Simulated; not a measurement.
# Si4Ni4Ca2, a composed functional: a self-consistent calculation at fixed positions

Program: an electronic-structure code (development build), plane waves with its own PAW datasets. The cell is a crystal's, with a point defect. It was generated, and needn't be a real material.

## Input

Lengths are in Å, energies in eV and positions fractional. Keys for the starting density, mixing and convergence are left out.

```yaml
crystal:
  lattice:
    - [-0.092007, 4.939874, 3.209179]
    - [-0.008628, -4.780183, 2.957646]
    - [5.51824, -0.128156, -3.175255]
  atoms:
    - { symbol: Si, position: [0.308223, 0.676458, 0.991653] }
    - { symbol: Si, position: [0.680236, 0.331473, 0.99438] }
    - { symbol: Ni, position: [0.428583, 0.550148, 0.50163] }
    - { symbol: Si, position: [0.070805, 0.934347, 0.534499] }
    - { symbol: Si, position: [0.3548, 0.344771, 0.755797] }
    - { symbol: Ni, position: [0.657469, 0.654826, 0.257824] }
    - { symbol: Ni, position: [0.352739, 0.883531, 0.75492] }
    - { symbol: Ni, position: [0.152276, 0.632035, 0.255583] }
    - { symbol: Ca, position: [0.996931, 0.003598, 0.981132] }
    - { symbol: Ca, position: [0.757607, 0.256813, 0.511466] }
kpoints:
  mp_grid: { grid: [4, 4, 4], shift: [0.5, 0.5, 0.0] }
magnetization:
  spin_polarized: false
scf:
  occupations: { method: fermi_dirac }
  lower_state_search: "off"
hamiltonian:
  pseudopotentials: { kind: paw }
  xc: { exchange: { rpw86: 0.56, rpbe: 0.44 }, correlation: vwn5 }
basis:
  ecutwfc: 420
```

## Result

- Free energy: -29886.2528 eV per cell, -2988.6253 eV per atom (its zero depends on the PAW datasets)
- Energy extrapolated to zero smearing: -29886.1545 eV per cell
- Valence electrons: 108
- k-points at the start of the run: 32
- Spin: not polarised

Electrons near each atom are the smooth valence density's integral over a sphere (radii in Å: Si 1.40, Ni 1.38, Ca 1.40). The spheres may overlap, only waves up to 11 Å⁻¹ are summed, and the values aren't ionic charges.

| Atom | Electrons |
|---|---|
| Si 1 | 3.95 |
| Si 2 | 4.01 |
| Ni 3 | 17.83 |
| Si 4 | 4.55 |
| Si 5 | 4.39 |
| Ni 6 | 18.11 |
| Ni 7 | 18.40 |
| Ni 8 | 18.02 |
| Ca 9 | 8.48 |
| Ca 10 | 8.47 |

Long-wave Fourier components of the smooth valence density, as its integral over the cell times exp(-iG·r), in electrons:

| h k l | d, Å | Re | Im |
|---|---|---|---|
| 0 0 1 | 5.465 | -14.4 | -11.1 |
| 1 0 -1 | 4.859 | 2.32 | 10.3 |
| 1 -1 0 | 4.855 | -3.00 | 7.87 |
| 1 0 0 | 4.719 | -16.9 | -14.8 |
| 0 1 -1 | 4.642 | 3.05 | -30.6 |
| 0 1 0 | 4.578 | -17.2 | 31.8 |
| 1 -1 -1 | 3.659 | -6.64 | 3.34 |
| 1 -1 1 | 3.601 | 2.90 | -21.3 |
| 1 1 -1 | 3.079 | -25.7 | -6.24 |
| 1 0 -2 | 3.060 | 1.22 | 10.9 |
| 0 1 -2 | 2.987 | 2.29 | -30.8 |
| 1 0 1 | 2.957 | 27.3 | -8.19 |
| 0 1 1 | 2.936 | 30.8 | 27.0 |
| 2 -1 -1 | 2.849 | 0.11 | -0.45 |

This state isn't known to be the ground state.
